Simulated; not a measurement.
# Rh3GdSi, r2SCAN: a self-consistent calculation at fixed positions

Program: an electronic-structure code (development build), plane waves with its own PAW datasets. The cell is a known structure type with other elements put in, at an estimated volume. It was generated, and needn't be a real material.

## Input

Lengths are in Å, energies in eV and positions fractional. Keys for the starting density, mixing and convergence are left out.

```yaml
crystal:
  lattice:
    - [4.397466, 0.0, 0.0]
    - [0.0, 4.397466, 0.0]
    - [0.0, 0.0, 4.397466]
  atoms:
    - { symbol: Rh, position: [0.0, 0.5, 0.5] }
    - { symbol: Rh, position: [0.5, 0.0, 0.5] }
    - { symbol: Rh, position: [0.5, 0.5, 0.0] }
    - { symbol: Gd, position: [0.0, 0.0, 0.0] }
    - { symbol: Si, position: [0.5, 0.5, 0.5] }
kpoints:
  mp_grid: { grid: [4, 4, 4], shift: [0.5, 0.5, 0.5] }
magnetization:
  spin_polarized: false
scf:
  occupations: { method: gaussian, width: 0.2723 }
  lower_state_search: "off"
hamiltonian:
  pseudopotentials: { kind: paw }
  xc: r2scan
basis:
  ecutwfc: 500
```

## Result

- Free energy: -29225.4597 eV per cell, -5845.0919 eV per atom (its zero depends on the PAW datasets)
- Energy extrapolated to zero smearing: -29225.2674 eV per cell
- Valence electrons: 73
- k-points at the start of the run: 4
- Spin: not polarised

Electrons near each atom are the smooth valence density's integral over a sphere (radii in Å: Rh 1.40, Gd 1.40, Si 1.40). The spheres may overlap, only waves up to 11 Å⁻¹ are summed, and the values aren't ionic charges.

| Atom | Electrons |
|---|---|
| Rh 1 | 16.52 |
| Rh 2 | 16.52 |
| Rh 3 | 16.52 |
| Gd 4 | 15.73 |
| Si 5 | 5.18 |

Long-wave Fourier components of the smooth valence density, as its integral over the cell times exp(-iG·r), in electrons:

| h k l | d, Å | Re | Im |
|---|---|---|---|
| 0 0 1 | 4.397 | -2.33 | 0.00 |
| 0 1 0 | 4.397 | -2.33 | 0.00 |
| 1 0 0 | 4.397 | -2.33 | 0.00 |
| 0 1 1 | 3.110 | 0.85 | 0.00 |
| 0 1 -1 | 3.110 | 0.85 | 0.00 |
| 1 0 1 | 3.110 | 0.85 | 0.00 |
| 1 0 -1 | 3.110 | 0.85 | 0.00 |
| 1 1 0 | 3.110 | 0.85 | 0.00 |
| 1 -1 0 | 3.110 | 0.85 | 0.00 |
| 1 1 1 | 2.539 | 35.7 | 0.00 |
| 1 1 -1 | 2.539 | 35.7 | 0.00 |
| 1 -1 1 | 2.539 | 35.7 | 0.00 |
| 1 -1 -1 | 2.539 | 35.7 | 0.00 |
| 0 0 2 | 2.199 | 30.7 | 0.00 |

A later search on this cell and these settings reached a state 133 meV per atom lower, so the state above isn't the ground state.
